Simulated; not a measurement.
# Zn8Tm4, PBE: a self-consistent calculation at fixed positions

Program: an electronic-structure code (development build), plane waves with its own PAW datasets. The cell is a slab in vacuum. It was generated, and needn't be a real material.

## Input

Lengths are in Å, energies in eV and positions fractional. Keys for the starting density, mixing and convergence are left out.

```yaml
crystal:
  lattice:
    - [4.404161, 0.0, 0.0]
    - [2.353571, 5.093456, 0.0]
    - [0.0, 0.0, 17.130864]
  atoms:
    - { symbol: Zn, position: [0.943718, 0.816411, 0.1413] }
    - { symbol: Zn, position: [0.514629, 0.753144, 0.435318] }
    - { symbol: Zn, position: [0.748114, 0.231281, 0.265414] }
    - { symbol: Zn, position: [0.333099, 0.137035, 0.561385] }
    - { symbol: Zn, position: [0.79416, 0.123346, 0.02349] }
    - { symbol: Zn, position: [0.333767, 0.045897, 0.315434] }
    - { symbol: Zn, position: [0.540813, 0.653364, 0.191298] }
    - { symbol: Zn, position: [0.106752, 0.573114, 0.481083] }
    - { symbol: Tm, position: [0.529215, 0.677522, 0.022338] }
    - { symbol: Tm, position: [0.088391, 0.594158, 0.318192] }
    - { symbol: Tm, position: [0.236368, 0.280061, 0.138388] }
    - { symbol: Tm, position: [0.783407, 0.192459, 0.433477] }
kpoints:
  mp_grid: { grid: [5, 4, 1], shift: [0.0, 0.5, 0.0] }
magnetization:
  spin_polarized: false
scf:
  occupations: { method: fermi_dirac }
  lower_state_search: "off"
hamiltonian:
  pseudopotentials: { kind: paw }
  xc: pbe
basis:
  ecutwfc: 420
```

## Result

- Free energy: -78198.4703 eV per cell, -6516.5392 eV per atom (its zero depends on the PAW datasets)
- Energy extrapolated to zero smearing: -78197.7401 eV per cell
- Valence electrons: 188
- k-points at the start of the run: 10
- Spin: not polarised

Electrons near each atom are the smooth valence density's integral over a sphere (radii in Å: Zn 1.40, Tm 1.40). The spheres may overlap, only waves up to 11 Å⁻¹ are summed, and the values aren't ionic charges.

| Atom | Electrons |
|---|---|
| Zn 1 | 11.47 |
| Zn 2 | 11.42 |
| Zn 3 | 11.45 |
| Zn 4 | 10.98 |
| Zn 5 | 11.22 |
| Zn 6 | 11.46 |
| Zn 7 | 11.48 |
| Zn 8 | 11.32 |
| Tm 9 | 20.89 |
| Tm 10 | 20.96 |
| Tm 11 | 20.93 |
| Tm 12 | 20.95 |

Long-wave Fourier components of the smooth valence density, as its integral over the cell times exp(-iG·r), in electrons:

| h k l | d, Å | Re | Im |
|---|---|---|---|
| 0 0 1 | 17.131 | -9.12 | -96.6 |
| 0 0 2 | 8.565 | 25.7 | -3.54 |
| 0 0 3 | 5.710 | -0.10 | -27.2 |
| 0 1 0 | 5.093 | -7.18 | -4.57 |
| 0 1 1 | 4.882 | -4.57 | 24.4 |
| 0 1 -1 | 4.882 | -2.97 | 3.79 |
| 0 1 2 | 4.378 | 0.70 | 0.99 |
| 0 1 -2 | 4.378 | 11.2 | 5.79 |
| 0 0 4 | 4.283 | 10.7 | -4.53 |
| 1 1 0 | 4.085 | -2.53 | 1.06 |
| 1 0 0 | 3.998 | -6.54 | -3.68 |
| 1 1 1 | 3.974 | 13.3 | -11.3 |
| 1 1 -1 | 3.974 | -2.38 | -15.5 |
| 1 0 1 | 3.893 | -17.3 | -0.33 |

This state isn't known to be the ground state.
